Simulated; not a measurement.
# Tl4Se4, a composed functional: a self-consistent calculation at fixed positions

Program: an electronic-structure code (development build), plane waves with its own PAW datasets. The cell is strained, with displaced atoms. It was generated, and needn't be a real material.

## Input

Lengths are in Å, energies in eV and positions fractional. Keys for the starting density, mixing and convergence are left out.

```yaml
crystal:
  lattice:
    - [-4.211757, 4.359399, 3.869576]
    - [4.074582, -4.030497, 3.335585]
    - [4.022087, 3.840827, -3.492747]
  atoms:
    - { symbol: Tl, position: [0.256355, 0.272484, 0.071744] }
    - { symbol: Tl, position: [0.794246, 0.793986, 0.02424] }
    - { symbol: Tl, position: [0.741065, 0.20021, 0.514791] }
    - { symbol: Tl, position: [0.206289, 0.664971, 0.454081] }
    - { symbol: Se, position: [0.709319, 0.183262, 0.849634] }
    - { symbol: Se, position: [0.122606, 0.306579, 0.4436] }
    - { symbol: Se, position: [0.340567, 0.869525, 0.185079] }
    - { symbol: Se, position: [0.764692, 0.61145, 0.463563] }
kpoints:
  mp_grid: { grid: [3, 4, 3], shift: [0.5, 0.5, 0.5] }
magnetization:
  spin_polarized: false
scf:
  occupations: { method: fermi_dirac, width: 0.1144 }
  lower_state_search: "off"
hamiltonian:
  pseudopotentials: { kind: paw }
  xc: { exchange: { rpbe: 0.57, slater: 0.43 }, correlation: pbe }
basis:
  ecutwfc: 420
```

## Result

- Free energy: -66809.0329 eV per cell, -8351.1291 eV per atom (its zero depends on the PAW datasets)
- Energy extrapolated to zero smearing: -66809.0222 eV per cell
- Valence electrons: 116
- k-points at the start of the run: 18
- Spin: not polarised

Electrons near each atom are the smooth valence density's integral over a sphere (radii in Å: Tl 1.40, Se 1.40). The spheres may overlap, only waves up to 11 Å⁻¹ are summed, and the values aren't ionic charges.

| Atom | Electrons |
|---|---|
| Tl 1 | 11.20 |
| Tl 2 | 11.15 |
| Tl 3 | 11.54 |
| Tl 4 | 11.56 |
| Se 5 | 15.08 |
| Se 6 | 15.40 |
| Se 7 | 15.03 |
| Se 8 | 14.86 |

Long-wave Fourier components of the smooth valence density, as its integral over the cell times exp(-iG·r), in electrons:

| h k l | d, Å | Re | Im |
|---|---|---|---|
| 1 -1 0 | 5.877 | -13.5 | 7.52 |
| 1 0 0 | 5.651 | 4.99 | 6.13 |
| 0 0 1 | 5.624 | -13.8 | -17.8 |
| 1 0 -1 | 5.465 | 13.5 | -0.64 |
| 0 1 0 | 5.277 | -1.06 | -7.90 |
| 0 1 -1 | 5.167 | 7.61 | -0.12 |
| 1 -1 1 | 4.084 | 8.02 | -9.69 |
| 1 -1 -1 | 4.043 | 10.5 | 1.68 |
| 1 1 -1 | 3.590 | 16.5 | -4.33 |
| 2 -1 0 | 3.438 | 27.8 | 9.33 |
| 2 -1 -1 | 3.383 | -36.4 | -1.80 |
| 1 0 1 | 3.290 | -35.7 | -1.70 |
| 0 1 1 | 3.201 | 34.5 | 2.87 |
| 2 0 -1 | 3.195 | -7.07 | 14.3 |

This state isn't known to be the ground state.
